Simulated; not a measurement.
# TlCs2F6Bi, r2SCAN: a self-consistent calculation at fixed positions

Program: an electronic-structure code (development build), plane waves with its own PAW datasets. The cell is a known structure type with other elements put in, then strained and with its atoms displaced. It was generated, and needn't be a real material.

## Input

Lengths are in Å, energies in eV and positions fractional. Keys for the starting density, mixing and convergence are left out.

```yaml
crystal:
  lattice:
    - [-0.018983, 4.75255, 4.768028]
    - [4.859196, -0.063234, 4.812279]
    - [4.821962, 4.759567, -0.026]
  atoms:
    - { symbol: Tl, position: [0.52093, 0.489971, 0.519952] }
    - { symbol: Cs, position: [0.24729, 0.237902, 0.29038] }
    - { symbol: Cs, position: [0.737716, 0.750445, 0.768849] }
    - { symbol: F, position: [0.782766, 0.238945, 0.22527] }
    - { symbol: F, position: [0.233881, 0.766665, 0.227156] }
    - { symbol: F, position: [0.236895, 0.763773, 0.767653] }
    - { symbol: F, position: [0.787968, 0.225153, 0.758065] }
    - { symbol: F, position: [0.222964, 0.235827, 0.766122] }
    - { symbol: F, position: [0.753302, 0.744205, 0.241373] }
    - { symbol: Bi, position: [0.996703, 0.008598, 0.014623] }
kpoints:
  mp_grid: { grid: [3, 3, 3], shift: [0.0, 0.0, 0.5] }
magnetization:
  spin_polarized: false
scf:
  occupations: { method: fermi_dirac }
  lower_state_search: "off"
hamiltonian:
  pseudopotentials: { kind: paw }
  xc: r2scan
basis:
  ecutwfc: 500
```

## Result

- Free energy: -40108.3066 eV per cell, -4010.8307 eV per atom (its zero depends on the PAW datasets)
- Energy extrapolated to zero smearing: -40108.3066 eV per cell
- Valence electrons: 88
- k-points at the start of the run: 14
- Spin: not polarised

Electrons near each atom are the smooth valence density's integral over a sphere (radii in Å: Tl 1.40, Cs 1.40, F 0.96, Bi 1.40). The spheres may overlap, only waves up to 11 Å⁻¹ are summed, and the values aren't ionic charges.

| Atom | Electrons |
|---|---|
| Tl 1 | 11.23 |
| Cs 2 | 6.67 |
| Cs 3 | 6.67 |
| F 4 | 6.73 |
| F 5 | 6.72 |
| F 6 | 6.69 |
| F 7 | 6.73 |
| F 8 | 6.72 |
| F 9 | 6.70 |
| Bi 10 | 12.68 |

Long-wave Fourier components of the smooth valence density, as its integral over the cell times exp(-iG·r), in electrons:

| h k l | d, Å | Re | Im |
|---|---|---|---|
| 0 1 0 | 5.614 | 4.89 | -1.14 |
| 0 0 1 | 5.557 | 4.57 | 0.48 |
| 1 0 0 | 5.545 | 6.41 | 1.37 |
| 1 1 1 | 5.516 | 5.35 | 0.57 |
| 0 1 1 | 4.850 | 23.0 | 0.79 |
| 1 1 0 | 4.803 | 22.9 | -5.14 |
| 1 0 1 | 4.787 | 23.0 | -1.27 |
| 1 -1 0 | 3.427 | 13.1 | 1.03 |
| 1 2 1 | 3.419 | 12.6 | -4.05 |
| 0 1 -1 | 3.416 | 12.4 | 2.38 |
| 1 0 -1 | 3.406 | 12.7 | 1.18 |
| 1 1 2 | 3.387 | 11.8 | -5.59 |
| 2 1 1 | 3.366 | 12.4 | -6.43 |
| 0 2 1 | 2.935 | -0.97 | -1.40 |

This state isn't known to be the ground state.
